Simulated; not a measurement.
# Cu2Ga2S4, LDA with spin-orbit coupling: a self-consistent calculation at fixed positions

Program: an electronic-structure code (development build), plane waves with its own PAW datasets. The cell is strained, with displaced atoms. It was generated, and needn't be a real material.

## Input

Lengths are in Å, energies in eV and positions fractional. Keys for the starting density, mixing and convergence are left out.

```yaml
crystal:
  lattice:
    - [0.043631, 5.386199, -0.04081]
    - [5.402211, 0.043631, -0.027974]
    - [2.750318, 2.754883, -5.291119]
  atoms:
    - { symbol: Cu, position: [0.997917, 0.032525, 0.978679], spin: 1, spin_axis: [0.41869, 0.41939, -0.80549] }
    - { symbol: Cu, position: [0.723503, 0.220205, 0.514488], spin: 1, spin_axis: [0.41869, 0.41939, -0.80549] }
    - { symbol: Ga, position: [0.499963, 0.509431, 0.989247] }
    - { symbol: Ga, position: [0.231552, 0.724717, 0.512828] }
    - { symbol: S, position: [0.36951, 0.398652, 0.733977] }
    - { symbol: S, position: [0.614019, 0.104885, 0.27736] }
    - { symbol: S, position: [0.874402, 0.861108, 0.732649] }
    - { symbol: S, position: [0.081765, 0.640415, 0.257787] }
kpoints:
  mp_grid: { grid: [4, 4, 4], shift: [0.5, 0.5, 0.5] }
magnetization:
  noncollinear: true
  spin_orbit: true
scf:
  occupations: { method: fermi_dirac, width: 0.1367 }
hamiltonian:
  pseudopotentials: { kind: paw_fr }
  xc: lda
basis:
  ecutwfc: 420
```

## Result

- Free energy: -24008.3485 eV per cell, -3001.0436 eV per atom (its zero depends on the PAW datasets)
- Energy extrapolated to zero smearing: -24008.3456 eV per cell
- Valence electrons: 88
- k-points at the start of the run: 64
- Spin: spinor wavefunctions, with every site's spin moment under 0.01 μB

Electrons near each atom are the smooth valence density's integral over a sphere (radii in Å: Cu 1.40, Ga 1.40, S 1.32). The spheres may overlap, only waves up to 11 Å⁻¹ are summed, and the values aren't ionic charges.

| Atom | Electrons |
|---|---|
| Cu 1 | 18.67 |
| Cu 2 | 18.85 |
| Ga 3 | 12.11 |
| Ga 4 | 12.55 |
| S 5 | 5.54 |
| S 6 | 5.40 |
| S 7 | 5.51 |
| S 8 | 5.33 |

Long-wave Fourier components of the smooth valence density, as the integral over the cell of the density times exp(-iG·r), in electrons:

| h k l | d, Å | Re | Im |
|---|---|---|---|
| 0 0 1 | 5.256 | -2.04 | 5.49 |
| 0 1 1 | 4.824 | 4.79 | 3.54 |
| 1 0 1 | 4.822 | 7.89 | -5.09 |
| 0 1 0 | 4.785 | 7.10 | -7.20 |
| 1 0 0 | 4.764 | 5.09 | 6.67 |
| 1 1 1 | 3.845 | 0.76 | -7.09 |
| 1 -1 0 | 3.783 | -0.22 | 4.07 |
| 1 1 2 | 3.130 | 48.7 | -5.62 |
| 1 1 0 | 3.077 | 45.3 | 15.0 |
| 1 -1 1 | 3.076 | 45.5 | 14.0 |
| 1 -1 -1 | 3.066 | 48.7 | -7.98 |
| 1 0 2 | 2.958 | 4.04 | 7.66 |
| 0 1 2 | 2.954 | 6.24 | -5.65 |
| 0 1 -1 | 2.926 | 2.78 | 2.46 |

This state isn't known to be the ground state.
